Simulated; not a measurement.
# Si4Mn, r2SCAN: a self-consistent calculation at fixed positions

Program: an electronic-structure code (development build), plane waves with its own PAW datasets. The cell is a known structure type with other elements put in, then strained and with its atoms displaced. It was generated, and needn't be a real material.

## Input

Lengths are in Å, energies in eV and positions fractional. Keys for the starting density, mixing and convergence are left out.

```yaml
crystal:
  lattice:
    - [1.500103, 3.352563, 3.08032]
    - [1.51235, -3.368136, 3.091447]
    - [2.00635, 0.001508, -3.054783]
  atoms:
    - { symbol: Si, position: [0.559464, 0.851548, 0.189155] }
    - { symbol: Si, position: [0.149166, 0.455885, 0.760298] }
    - { symbol: Si, position: [0.456242, 0.167175, 0.8069] }
    - { symbol: Si, position: [0.842373, 0.539824, 0.182863] }
    - { symbol: Mn, position: [0.013415, 0.0089, 0.973109] }
kpoints:
  mp_grid: { grid: [4, 4, 6], shift: [0.0, 0.5, 0.5] }
magnetization:
  spin_polarized: false
scf:
  occupations: { method: fermi_dirac }
  lower_state_search: "off"
hamiltonian:
  pseudopotentials: { kind: paw }
  xc: r2scan
basis:
  ecutwfc: 500
```

## Result

- Free energy: -6455.2028 eV per cell, -1291.0406 eV per atom (its zero depends on the PAW datasets)
- Energy extrapolated to zero smearing: -6455.1288 eV per cell
- Valence electrons: 31
- k-points at the start of the run: 48
- Spin: not polarised

Electrons near each atom are the smooth valence density's integral over a sphere (radii in Å: Si 1.40, Mn 1.40). The spheres may overlap, only waves up to 11 Å⁻¹ are summed, and the values aren't ionic charges.

| Atom | Electrons |
|---|---|
| Si 1 | 3.97 |
| Si 2 | 4.03 |
| Si 3 | 4.06 |
| Si 4 | 4.12 |
| Mn 5 | 14.54 |

Long-wave Fourier components of the smooth valence density, as its integral over the cell times exp(-iG·r), in electrons:

| h k l | d, Å | Re | Im |
|---|---|---|---|
| 0 1 0 | 4.447 | 10.6 | -0.92 |
| 1 0 0 | 4.426 | 10.8 | -0.77 |
| 1 -1 0 | 3.360 | 9.54 | -0.35 |
| 0 1 -1 | 3.211 | 7.76 | -2.13 |
| 1 0 -1 | 3.209 | 7.03 | -2.35 |
| 0 0 1 | 3.143 | 12.1 | 1.94 |
| 1 1 -1 | 3.072 | 11.9 | -3.48 |
| 1 1 0 | 2.953 | 6.99 | -1.36 |
| 1 -1 -1 | 2.297 | 8.31 | -1.79 |
| 1 -1 1 | 2.293 | 8.36 | 1.09 |
| 0 2 -1 | 2.271 | 7.98 | -2.33 |
| 2 0 -1 | 2.264 | 7.87 | -2.81 |
| 0 2 0 | 2.224 | 8.37 | -0.88 |
| 2 0 0 | 2.213 | 8.21 | -1.46 |

This state isn't known to be the ground state.
